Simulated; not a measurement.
# Sm2In6, PBE: a self-consistent calculation at fixed positions

Program: an electronic-structure code (development build), plane waves with its own PAW datasets. The cell is a slab in vacuum. It was generated, and needn't be a real material.

## Input

Lengths are in Å, energies in eV and positions fractional. Keys for the starting density, mixing and convergence are left out.

```yaml
crystal:
  lattice:
    - [13.142739, 0.0, 0.0]
    - [-0.043437, 4.454246, 0.0]
    - [0.0, 0.0, 19.60882553]
  symmetry: { detect: false, time_reversal: true }
  atoms:
    - { symbol: Sm, position: [0.795506, 0.771422, 0.48387314], spin: 5.0 }
    - { symbol: Sm, position: [0.377841, 0.245007, 0.51261397], spin: -5.0 }
    - { symbol: In, position: [0.025315, 0.981692, 0.43347828] }
    - { symbol: In, position: [0.151663, 0.528455, 0.56652172] }
    - { symbol: In, position: [0.226682, 0.779313, 0.44566432] }
    - { symbol: In, position: [0.943179, 0.28359, 0.56448319] }
    - { symbol: In, position: [0.539982, 0.717338, 0.46056839] }
    - { symbol: In, position: [0.634502, 0.247078, 0.54678836] }
kpoints:
  mp_grid: { grid: [2, 4, 1], shift: [0.5, 0.0, 0.0] }
magnetization:
  spin_polarized: true
scf:
  occupations: { method: fermi_dirac, width: 0.0134 }
  lower_state_search: "off"
hamiltonian:
  pseudopotentials: { kind: paw }
  xc: pbe
efield:
  axis: 3
  dipole_correction: true
basis:
  ecutwfc: 420
```

## Result

- Free energy: -50073.2367 eV per cell, -6259.1546 eV per atom (its zero depends on the PAW datasets)
- Energy extrapolated to zero smearing: -50073.2279 eV per cell
- Valence electrons: 110
- k-points at the start of the run: 4
- Spin: collinear
- Total spin moment of the cell: about 0.0 μB

Electrons near each atom are the smooth valence density's integral over a sphere (radii in Å: Sm 1.40, In 1.40). The spheres may overlap, only waves up to 11 Å⁻¹ are summed, and the values aren't ionic charges. The spin moments are the program's own, from other spheres that don't overlap.

| Atom | Electrons | Spin moment, μB |
|---|---|---|
| Sm 1 | 13.73 | 5.84 |
| Sm 2 | 13.74 | -5.81 |
| In 3 | 11.37 | 0.01 |
| In 4 | 11.38 | -0.01 |
| In 5 | 11.46 | -0.02 |
| In 6 | 11.37 | 0.02 |
| In 7 | 11.43 | 0.00 |
| In 8 | 11.40 | 0.00 |

Long-wave Fourier components of the smooth valence density, as its integral over the cell times exp(-iG·r), in electrons:

| h k l | d, Å | Re | Im |
|---|---|---|---|
| 0 0 1 | 19.609 | -103 | 0.99 |
| 1 0 0 | 13.142 | 6.11 | -3.72 |
| 1 0 1 | 10.917 | -6.26 | 4.04 |
| 1 0 -1 | 10.917 | -1.78 | 1.55 |
| 0 0 2 | 9.804 | 84.4 | -1.46 |
| 1 0 2 | 7.859 | 2.50 | -2.45 |
| 1 0 -2 | 7.859 | -5.42 | 1.76 |
| 2 0 0 | 6.571 | 2.51 | -6.09 |
| 0 0 3 | 6.536 | -58.9 | 1.15 |
| 2 0 1 | 6.231 | -1.09 | 4.03 |
| 2 0 -1 | 6.231 | -2.14 | 5.23 |
| 1 0 3 | 5.852 | 3.66 | -0.46 |
| 1 0 -3 | 5.852 | 13.2 | -5.15 |
| 2 0 2 | 5.458 | -1.65 | 0.26 |

This state isn't known to be the ground state. An open f shell has many self-consistent states, and a run often ends in a higher one.
